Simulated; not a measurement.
# Pt4Se8, LDA: a self-consistent calculation at fixed positions

Program: an electronic-structure code (development build), plane waves with its own PAW datasets. The cell is a known structure type with other elements put in, at an estimated volume. It was generated, and needn't be a real material.

## Input

Lengths are in Å, energies in eV and positions fractional. Keys for the starting density, mixing and convergence are left out.

```yaml
crystal:
  lattice:
    - [6.065752, 0.0, 0.0]
    - [0.0, 6.065752, 0.0]
    - [0.0, 0.0, 6.065752]
  atoms:
    - { symbol: Pt, position: [0.0, 0.0, 0.0] }
    - { symbol: Pt, position: [0.5, 0.0, 0.5] }
    - { symbol: Pt, position: [0.5, 0.5, 0.0] }
    - { symbol: Pt, position: [0.0, 0.5, 0.5] }
    - { symbol: Se, position: [0.38989, 0.38989, 0.38989] }
    - { symbol: Se, position: [0.11011, 0.61011, 0.88989] }
    - { symbol: Se, position: [0.88989, 0.11011, 0.61011] }
    - { symbol: Se, position: [0.61011, 0.88989, 0.11011] }
    - { symbol: Se, position: [0.61011, 0.61011, 0.61011] }
    - { symbol: Se, position: [0.88989, 0.38989, 0.11011] }
    - { symbol: Se, position: [0.11011, 0.88989, 0.38989] }
    - { symbol: Se, position: [0.38989, 0.11011, 0.88989] }
kpoints:
  mp_grid: { grid: [3, 3, 3], shift: [0.5, 0.5, 0.5] }
magnetization:
  spin_polarized: false
scf:
  occupations: { method: cold, width: 0.0582 }
  lower_state_search: "off"
hamiltonian:
  pseudopotentials: { kind: paw }
  xc: lda
basis:
  ecutwfc: 420
```

## Result

- Free energy: -92047.8850 eV per cell, -7670.6571 eV per atom (its zero depends on the PAW datasets)
- Energy extrapolated to zero smearing: -92047.8771 eV per cell
- Valence electrons: 200
- k-points at the start of the run: 4
- Spin: not polarised

Electrons near each atom are the smooth valence density's integral over a sphere (radii in Å: Pt 1.40, Se 1.40). The spheres may overlap, only waves up to 11 Å⁻¹ are summed, and the values aren't ionic charges.

| Atom | Electrons |
|---|---|
| Pt 1 | 17.20 |
| Pt 2 | 17.20 |
| Pt 3 | 17.20 |
| Pt 4 | 17.20 |
| Se 5 | 15.19 |
| Se 6 | 15.19 |
| Se 7 | 15.19 |
| Se 8 | 15.19 |
| Se 9 | 15.19 |
| Se 10 | 15.19 |
| Se 11 | 15.19 |
| Se 12 | 15.19 |

Long-wave Fourier components of the smooth valence density, as its integral over the cell times exp(-iG·r), in electrons:

| h k l | d, Å | Re | Im |
|---|---|---|---|
| 1 1 1 | 3.502 | 6.13 | 0.00 |
| 1 1 -1 | 3.502 | 6.13 | 0.00 |
| 1 -1 1 | 3.502 | 6.13 | 0.00 |
| 1 -1 -1 | 3.502 | 6.13 | 0.00 |
| 0 0 2 | 3.033 | 60.1 | 0.00 |
| 0 2 0 | 3.033 | 60.1 | 0.00 |
| 2 0 0 | 3.033 | 60.1 | 0.00 |
| 0 2 1 | 2.713 | 50.7 | 0.00 |
| 0 2 -1 | 2.713 | -50.7 | 0.00 |
| 1 0 2 | 2.713 | 50.7 | 0.00 |
| 1 0 -2 | 2.713 | -50.7 | 0.00 |
| 2 1 0 | 2.713 | 50.7 | 0.00 |
| 2 -1 0 | 2.713 | -50.7 | 0.00 |
| 1 1 2 | 2.476 | -36.5 | 0.00 |

This state isn't known to be the ground state.
